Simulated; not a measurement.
# Mg6Pt2, r2SCAN: a self-consistent calculation at fixed positions

Program: an electronic-structure code (development build), plane waves with its own PAW datasets. The cell is a crystal's, with a point defect. It was generated, and needn't be a real material.

## Input

Lengths are in Å, energies in eV and positions fractional. Keys for the starting density, mixing and convergence are left out.

```yaml
crystal:
  lattice:
    - [4.362385, 0.033264, -0.141483]
    - [-2.152385, 3.91207, 0.06146]
    - [-0.257248, -0.019487, 8.218827]
  atoms:
    - { symbol: Mg, position: [0.009745, 0.009061, 0.227828] }
    - { symbol: Mg, position: [0.006631, 0.960497, 0.741822] }
    - { symbol: Mg, position: [0.39193, 0.728239, 0.260605] }
    - { symbol: Pt, position: [0.813398, 0.407658, 0.740112] }
    - { symbol: Pt, position: [0.279439, 0.58416, 0.591174] }
    - { symbol: Mg, position: [0.68773, 0.292882, 0.110426] }
    - { symbol: Mg, position: [0.331658, 0.674575, 0.925474] }
    - { symbol: Mg, position: [0.705995, 0.369878, 0.381739] }
kpoints:
  mp_grid: { grid: [5, 5, 3], shift: [0.5, 0.5, 0.5] }
magnetization:
  spin_polarized: false
scf:
  occupations: { method: fermi_dirac }
  lower_state_search: "off"
hamiltonian:
  pseudopotentials: { kind: paw }
  xc: r2scan
basis:
  ecutwfc: 500
```

## Result

- Free energy: -36628.5423 eV per cell, -4578.5678 eV per atom (its zero depends on the PAW datasets)
- Energy extrapolated to zero smearing: -36628.5011 eV per cell
- Valence electrons: 96
- k-points at the start of the run: 38
- Spin: not polarised

Electrons near each atom are the smooth valence density's integral over a sphere (radii in Å: Mg 1.40, Pt 1.40). The spheres may overlap, only waves up to 11 Å⁻¹ are summed, and the values aren't ionic charges.

| Atom | Electrons |
|---|---|
| Mg 1 | 9.28 |
| Mg 2 | 9.55 |
| Mg 3 | 9.45 |
| Pt 4 | 17.50 |
| Pt 5 | 17.29 |
| Mg 6 | 9.34 |
| Mg 7 | 9.17 |
| Mg 8 | 9.25 |

Long-wave Fourier components of the smooth valence density, as its integral over the cell times exp(-iG·r), in electrons:

| h k l | d, Å | Re | Im |
|---|---|---|---|
| 0 0 1 | 8.206 | -6.28 | 8.39 |
| 0 0 2 | 4.103 | -24.9 | -9.54 |
| 0 1 0 | 3.928 | -19.4 | 2.42 |
| 1 0 0 | 3.833 | 3.28 | 1.45 |
| 1 -1 0 | 3.786 | -18.6 | 4.46 |
| 1 0 -1 | 3.553 | -4.09 | -7.24 |
| 0 1 -1 | 3.549 | 12.5 | 11.1 |
| 0 1 1 | 3.538 | 6.71 | -13.2 |
| 1 -1 -1 | 3.510 | 0.57 | 1.38 |
| 1 0 1 | 3.398 | 1.41 | 14.9 |
| 1 -1 1 | 3.370 | -1.46 | -6.73 |
| 1 0 -2 | 2.886 | -12.4 | -6.68 |
| 1 -1 -2 | 2.859 | -10.4 | 8.21 |
| 0 1 -2 | 2.843 | -6.76 | 0.72 |

This state isn't known to be the ground state.
